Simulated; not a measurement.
# BGdW3, PBE +U: a self-consistent calculation at fixed positions

Program: an electronic-structure code (development build), plane waves with its own PAW datasets. The cell is a known structure type with other elements put in, at an estimated volume. It was generated, and needn't be a real material.

## Input

Lengths are in Å, energies in eV and positions fractional. Keys for the starting density, mixing and convergence are left out.

```yaml
crystal:
  lattice:
    - [4.27964019, 0.0, 0.0]
    - [0.0, 4.27964019, 0.0]
    - [0.0, 0.0, 4.27964019]
  atoms:
    - { symbol: B, position: [0.5, 0.5, 0.5] }
    - { symbol: Gd, position: [0.0, 0.0, 0.0], spin: -3.57 }
    - { symbol: W, position: [0.0, 0.5, 0.5], spin: 3.89 }
    - { symbol: W, position: [0.5, 0.0, 0.5], spin: -3.89 }
    - { symbol: W, position: [0.5, 0.5, 0.0], spin: -3.89 }
kpoints:
  mp_grid: { grid: [4, 4, 4], shift: [0.0, 0.0, 0.0] }
magnetization:
  spin_polarized: true
scf:
  occupations: { method: fermi_dirac }
  lower_state_search: "off"
hamiltonian:
  pseudopotentials: { kind: paw }
  xc: pbe
  hubbard:
    projectors: all-electron-ortho-atomic
    sites:
      - { species: Gd, l: f, u_eff: 4.77 }
      - { species: W, l: d, u_eff: 2.22 }
basis:
  ecutwfc: 420
```

## Result

- Free energy: -40631.7383 eV per cell, -8126.3477 eV per atom (its zero depends on the PAW datasets)
- Valence electrons: 63
- Spin: collinear
- Total spin moment of the cell: about -7.1 μB

Electrons near each atom are the smooth valence density's integral over a sphere (radii in Å: B 1.15, Gd 1.40, W 1.40). The spheres may overlap, only waves up to 11 Å⁻¹ are summed, and the values aren't ionic charges. The spin moments are the program's own, from other spheres that don't overlap.

| Atom | Electrons | Spin moment, μB |
|---|---|---|
| B 1 | 3.77 | 0.01 |
| Gd 2 | 16.10 | -7.07 |
| W 3 | 12.60 | 0.03 |
| W 4 | 12.60 | 0.03 |
| W 5 | 12.60 | 0.03 |

Long-wave Fourier components of the smooth valence density, as its integral over the cell times exp(-iG·r), in electrons:

| h k l | d, Å | Re | Im |
|---|---|---|---|
| 0 0 1 | 4.280 | 1.25 | 0.00 |
| 0 1 0 | 4.280 | 1.25 | 0.00 |
| 1 0 0 | 4.280 | 1.25 | 0.00 |
| 0 1 1 | 3.026 | 4.65 | 0.00 |
| 0 1 -1 | 3.026 | 4.65 | 0.00 |
| 1 0 1 | 3.026 | 4.65 | 0.00 |
| 1 0 -1 | 3.026 | 4.65 | 0.00 |
| 1 1 0 | 3.026 | 4.65 | 0.00 |
| 1 -1 0 | 3.026 | 4.65 | 0.00 |
| 1 1 1 | 2.471 | 24.4 | 0.00 |
| 1 1 -1 | 2.471 | 24.4 | 0.00 |
| 1 -1 1 | 2.471 | 24.4 | 0.00 |
| 1 -1 -1 | 2.471 | 24.4 | 0.00 |
| 0 0 2 | 2.140 | 21.1 | 0.00 |

This state isn't known to be the ground state.
